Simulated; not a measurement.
# S4Sm2, a composed functional +U: a self-consistent calculation at fixed positions

Program: an electronic-structure code (development build), plane waves with its own PAW datasets. The cell is a known structure type with other elements put in, at an estimated volume. It was generated, and needn't be a real material.

## Input

Lengths are in Å, energies in eV and positions fractional. Keys for the starting density, mixing and convergence are left out.

```yaml
crystal:
  lattice:
    - [3.924009, 0.0, 0.0]
    - [0.0, 3.924009, 0.0]
    - [0.0, 0.0, 8.017585]
  atoms:
    - { symbol: S, position: [0.0, 0.0, 0.0] }
    - { symbol: S, position: [0.5, 0.5, 0.0] }
    - { symbol: S, position: [0.5, 0.0, 0.63] }
    - { symbol: S, position: [0.0, 0.5, 0.37] }
    - { symbol: Sm, position: [0.5, 0.0, 0.27] }
    - { symbol: Sm, position: [0.0, 0.5, 0.73] }
kpoints:
  mp_grid: { grid: [5, 5, 3], shift: [0.0, 0.0, 0.0] }
magnetization:
  spin_polarized: false
scf:
  occupations: { method: gaussian, width: 0.0134 }
hamiltonian:
  pseudopotentials: { kind: paw }
  xc: { exchange: r2scan, correlation: pbe }
  hubbard:
    projectors: all-electron-ortho-atomic
    sites: [{ species: Sm, l: f, u_eff: 2.26 }]
basis:
  ecutwfc: 500
```

## Result

- Free energy: -20137.2423 eV per cell, -3356.2071 eV per atom (its zero depends on the PAW datasets)
- Energy extrapolated to zero smearing: -20137.2417 eV per cell
- Valence electrons: 56
- k-points at the start of the run: 38 (the crystal's symmetry wasn't imposed)
- Spin: not polarised

Electrons near each atom are the smooth valence density's integral over a sphere (radii in Å: S 1.32, Sm 1.40). The spheres may overlap, only waves up to 11 Å⁻¹ are summed, and the values aren't ionic charges.

| Atom | Electrons |
|---|---|
| S 1 | 5.22 |
| S 2 | 5.22 |
| S 3 | 5.42 |
| S 4 | 5.42 |
| Sm 5 | 13.64 |
| Sm 6 | 13.64 |

Eigenvalues of the Hubbard occupation matrices (for one spin):

- Sm 5 4f: 0.01 0.01 0.01 0.01 0.70 0.98 0.98
- Sm 6 4f: 0.01 0.01 0.01 0.01 0.70 0.98 0.98

Long-wave Fourier components of the smooth valence density, as the integral over the cell of the density times exp(-iG·r), in electrons:

| h k l | d, Å | Re | Im |
|---|---|---|---|
| 0 0 1 | 8.018 | -0.35 | 0.00 |
| 0 0 2 | 4.009 | -14.1 | 0.00 |
| 0 1 1 | 3.525 | 0.00 | -14.7 |
| 0 1 -1 | 3.525 | 0.00 | 14.7 |
| 1 0 1 | 3.525 | 0.00 | 14.7 |
| 1 0 -1 | 3.525 | 0.00 | -14.7 |
| 0 1 2 | 2.804 | 0.00 | -0.72 |
| 0 1 -2 | 2.804 | 0.00 | 0.72 |
| 1 0 2 | 2.804 | 0.00 | 0.73 |
| 1 0 -2 | 2.804 | 0.00 | -0.75 |
| 1 1 0 | 2.775 | -16.1 | 0.00 |
| 1 -1 0 | 2.775 | -16.1 | 0.00 |
| 0 0 3 | 2.672 | 12.7 | 0.00 |
| 1 1 1 | 2.622 | 8.64 | 0.00 |

This state isn't known to be the ground state. Spin polarisation was switched off, and a magnetic state may lie much lower.
